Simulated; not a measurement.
# NAuB3, r2SCAN: a self-consistent calculation at fixed positions

Program: an electronic-structure code (development build), plane waves with its own PAW datasets. The cell is a known structure type with other elements put in, then strained and with its atoms displaced. It was generated, and needn't be a real material.

## Input

Lengths are in Å, energies in eV and positions fractional. Keys for the starting density, mixing and convergence are left out.

```yaml
crystal:
  lattice:
    - [3.623319, 0.017082, -0.052947]
    - [0.017082, 3.630205, -0.026163]
    - [-0.052947, -0.026163, 3.591156]
  atoms:
    - { symbol: "N", position: [0.488059, 0.493977, 0.504251] }
    - { symbol: Au, position: [0.997153, 0.983292, 0.039328] }
    - { symbol: B, position: [0.002352, 0.48142, 0.548917] }
    - { symbol: B, position: [0.510358, 0.971644, 0.482506] }
    - { symbol: B, position: [0.4491, 0.476739, 0.977561] }
kpoints:
  mp_grid: { grid: [5, 5, 5], shift: [0.5, 0.5, 0.0] }
magnetization:
  spin_polarized: false
scf:
  occupations: { method: gaussian, width: 0.1179 }
  lower_state_search: "off"
hamiltonian:
  pseudopotentials: { kind: paw }
  xc: r2scan
basis:
  ecutwfc: 500
```

## Result

- Free energy: -14008.6767 eV per cell, -2801.7353 eV per atom (its zero depends on the PAW datasets)
- Energy extrapolated to zero smearing: -14008.6688 eV per cell
- Valence electrons: 33
- k-points at the start of the run: 63
- Spin: not polarised

Electrons near each atom are the smooth valence density's integral over a sphere (radii in Å: N 1.02, Au 1.40, B 1.15). The spheres may overlap, only waves up to 11 Å⁻¹ are summed, and the values aren't ionic charges.

| Atom | Electrons |
|---|---|
| N 1 | 5.07 |
| Au 2 | 18.04 |
| B 3 | 2.62 |
| B 4 | 2.63 |
| B 5 | 2.67 |

Long-wave Fourier components of the smooth valence density, as its integral over the cell times exp(-iG·r), in electrons:

| h k l | d, Å | Re | Im |
|---|---|---|---|
| 0 1 0 | 3.630 | 8.04 | 1.13 |
| 1 0 0 | 3.622 | 8.21 | -0.47 |
| 0 0 1 | 3.590 | 7.72 | -2.65 |
| 1 0 -1 | 2.588 | 11.7 | 2.30 |
| 1 1 0 | 2.576 | 11.8 | 1.77 |
| 0 1 -1 | 2.571 | 11.2 | 3.95 |
| 1 -1 0 | 2.552 | 11.8 | -0.25 |
| 0 1 1 | 2.534 | 11.7 | -2.06 |
| 1 0 1 | 2.513 | 11.6 | -2.16 |
| 1 1 -1 | 2.124 | 6.37 | 2.86 |
| 1 -1 -1 | 2.091 | 6.57 | 0.99 |
| 1 -1 1 | 2.070 | 6.05 | -2.59 |
| 1 1 1 | 2.063 | 6.33 | -0.84 |
| 0 2 0 | 1.815 | 8.19 | 1.57 |

This state isn't known to be the ground state.
